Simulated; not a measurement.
# H2CrS4Li2Nb2, r2SCAN +U: a self-consistent calculation at fixed positions

Program: an electronic-structure code (development build), plane waves with its own PAW datasets. The cell is a stack of two films. It was generated, and needn't be a real material.

## Input

Lengths are in Å, energies in eV and positions fractional. Keys for the starting density, mixing and convergence are left out.

```yaml
crystal:
  lattice:
    - [3.029937, 0.003356, 0.001777]
    - [1.517874, 2.635581, -0.025074]
    - [0.010718, -0.18085, 18.211744]
  atoms:
    - { symbol: H, position: [0.041092, 0.891808, 0.067719] }
    - { symbol: H, position: [0.422032, 0.200901, 0.020837] }
    - { symbol: Cr, position: [0.727229, 0.573584, 0.050991], spin: 3.0 }
    - { symbol: S, position: [0.29279, 0.818079, 0.499974] }
    - { symbol: S, position: [0.590292, 0.207586, 0.926547] }
    - { symbol: S, position: [0.275577, 0.897642, 0.713531] }
    - { symbol: S, position: [0.572655, 0.22788, 0.289718] }
    - { symbol: Li, position: [0.937346, 0.53735, 0.391619] }
    - { symbol: Li, position: [0.976098, 0.466965, 0.826453] }
    - { symbol: Nb, position: [0.920827, 0.481986, 0.609633], spin: 1.0 }
    - { symbol: Nb, position: [0.961647, 0.510662, 0.182815], spin: 1.0 }
kpoints:
  mp_grid: { grid: [7, 7, 1], shift: [0.0, 0.0, 0.5] }
magnetization:
  spin_polarized: true
scf:
  occupations: { method: cold, width: 0.0952 }
hamiltonian:
  pseudopotentials: { kind: paw }
  xc: r2scan
  hubbard:
    projectors: all-electron-ortho-atomic
    sites: [{ species: Cr, l: d, u_eff: 2.3 }]
basis:
  ecutwfc: 500
```

## Result

- Free energy: -16577.8468 eV per cell, -1507.0770 eV per atom (its zero depends on the PAW datasets)
- Energy extrapolated to zero smearing: -16577.8465 eV per cell
- Valence electrons: 72
- k-points at the start of the run: 25
- Spin: collinear
- Total spin moment of the cell: about 2.7 μB

Electrons near each atom are the smooth valence density's integral over a sphere (radii in Å: H 0.66, Cr 1.40, S 1.32, Li 1.40, Nb 1.40). The spheres may overlap, only waves up to 11 Å⁻¹ are summed, and the values aren't ionic charges. The spin moments are the program's own, from other spheres that don't overlap.

| Atom | Electrons | Spin moment, μB |
|---|---|---|
| H 1 | 0.75 | -0.05 |
| H 2 | 0.72 | -0.08 |
| Cr 3 | 13.70 | 2.39 |
| S 4 | 5.41 | 0.00 |
| S 5 | 5.26 | -0.17 |
| S 6 | 5.47 | 0.00 |
| S 7 | 5.45 | 0.07 |
| Li 8 | 2.76 | 0.00 |
| Li 9 | 2.78 | -0.01 |
| Nb 10 | 11.39 | 0.00 |
| Nb 11 | 11.36 | -0.13 |

Eigenvalues of the Hubbard occupation matrices (spin up; spin down):

- Cr 3 3d: 0.78 0.82 0.84 0.93 0.94; 0.08 0.11 0.18 0.20 0.23

Long-wave Fourier components of the smooth valence density, as its integral over the cell times exp(-iG·r), in electrons:

| h k l | d, Å | Re | Im |
|---|---|---|---|
| 0 0 1 | 18.209 | 6.06 | -5.01 |
| 0 0 2 | 9.104 | 4.60 | -20.1 |
| 0 0 3 | 6.070 | 4.11 | 3.47 |
| 0 0 4 | 4.552 | -0.94 | -3.72 |
| 0 0 5 | 3.642 | 5.49 | -7.98 |
| 0 0 6 | 3.035 | -1.32 | -8.00 |
| 0 1 0 | 2.634 | -18.5 | 2.50 |
| 1 1 0 | 2.629 | -12.4 | -11.8 |
| 1 0 0 | 2.624 | 8.21 | 11.1 |
| 0 1 -1 | 2.614 | -5.30 | -4.56 |
| 1 1 -1 | 2.605 | -3.73 | -5.11 |
| 0 0 7 | 2.601 | -7.03 | -15.8 |
| 1 0 1 | 2.601 | 0.92 | 8.27 |
| 0 1 1 | 2.599 | -4.37 | 5.18 |

This state isn't known to be the ground state.
